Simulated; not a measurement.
# O6Sr2GdRu, r2SCAN: a self-consistent calculation at fixed positions

Program: an electronic-structure code (development build), plane waves with its own PAW datasets. The cell is a known structure type with other elements put in, at an estimated volume. It was generated, and needn't be a real material.

## Input

Lengths are in Å, energies in eV and positions fractional. Keys for the starting density, mixing and convergence are left out.

```yaml
crystal:
  lattice:
    - [0.0, 4.16506167, 4.16506167]
    - [4.16506167, 0.0, 4.16506167]
    - [4.16506167, 4.16506167, 0.0]
  atoms:
    - { symbol: O, position: [0.75, 0.25, 0.25] }
    - { symbol: O, position: [0.25, 0.75, 0.25] }
    - { symbol: O, position: [0.25, 0.75, 0.75] }
    - { symbol: O, position: [0.75, 0.25, 0.75] }
    - { symbol: O, position: [0.25, 0.25, 0.75] }
    - { symbol: O, position: [0.75, 0.75, 0.25] }
    - { symbol: Sr, position: [0.25, 0.25, 0.25] }
    - { symbol: Sr, position: [0.75, 0.75, 0.75] }
    - { symbol: Gd, position: [0.5, 0.5, 0.5] }
    - { symbol: Ru, position: [0.0, 0.0, 0.0] }
kpoints:
  mp_grid: { grid: [4, 4, 4], shift: [0.0, 0.0, 0.0] }
magnetization:
  spin_polarized: false
scf:
  occupations: { method: fermi_dirac, width: 0.0238 }
  lower_state_search: standard
hamiltonian:
  pseudopotentials: { kind: paw }
  xc: r2scan
basis:
  ecutwfc: 500
```

## Result

- Free energy: -25758.8954 eV per cell, -2575.8895 eV per atom (its zero depends on the PAW datasets)
- Energy extrapolated to zero smearing: -25758.8845 eV per cell
- Valence electrons: 90
- k-points at the start of the run: 8
- Spin: not polarised

Electrons near each atom are the smooth valence density's integral over a sphere (radii in Å: O 0.95, Sr 1.40, Gd 1.40, Ru 1.40). The spheres may overlap, only waves up to 11 Å⁻¹ are summed, and the values aren't ionic charges.

| Atom | Electrons |
|---|---|
| O 1 | 5.68 |
| O 2 | 5.68 |
| O 3 | 5.68 |
| O 4 | 5.68 |
| O 5 | 5.68 |
| O 6 | 5.68 |
| Sr 7 | 7.93 |
| Sr 8 | 7.93 |
| Gd 9 | 16.57 |
| Ru 10 | 15.12 |

Long-wave Fourier components of the smooth valence density, as its integral over the cell times exp(-iG·r), in electrons:

| h k l | d, Å | Re | Im |
|---|---|---|---|
| 0 0 1 | 4.809 | -1.37 | 0.00 |
| 0 1 0 | 4.809 | -1.37 | 0.00 |
| 1 0 0 | 4.809 | -1.37 | 0.00 |
| 1 1 1 | 4.809 | -1.37 | 0.00 |
| 0 1 1 | 4.165 | 22.9 | 0.00 |
| 1 0 1 | 4.165 | 22.9 | 0.00 |
| 1 1 0 | 4.165 | 22.9 | 0.00 |
| 0 1 -1 | 2.945 | 19.6 | 0.00 |
| 1 0 -1 | 2.945 | 19.6 | 0.00 |
| 1 1 2 | 2.945 | 19.6 | 0.00 |
| 1 2 1 | 2.945 | 19.6 | 0.00 |
| 1 -1 0 | 2.945 | 19.6 | 0.00 |
| 2 1 1 | 2.945 | 19.6 | 0.00 |
| 0 1 2 | 2.512 | -0.85 | 0.00 |

This state isn't known to be the ground state.
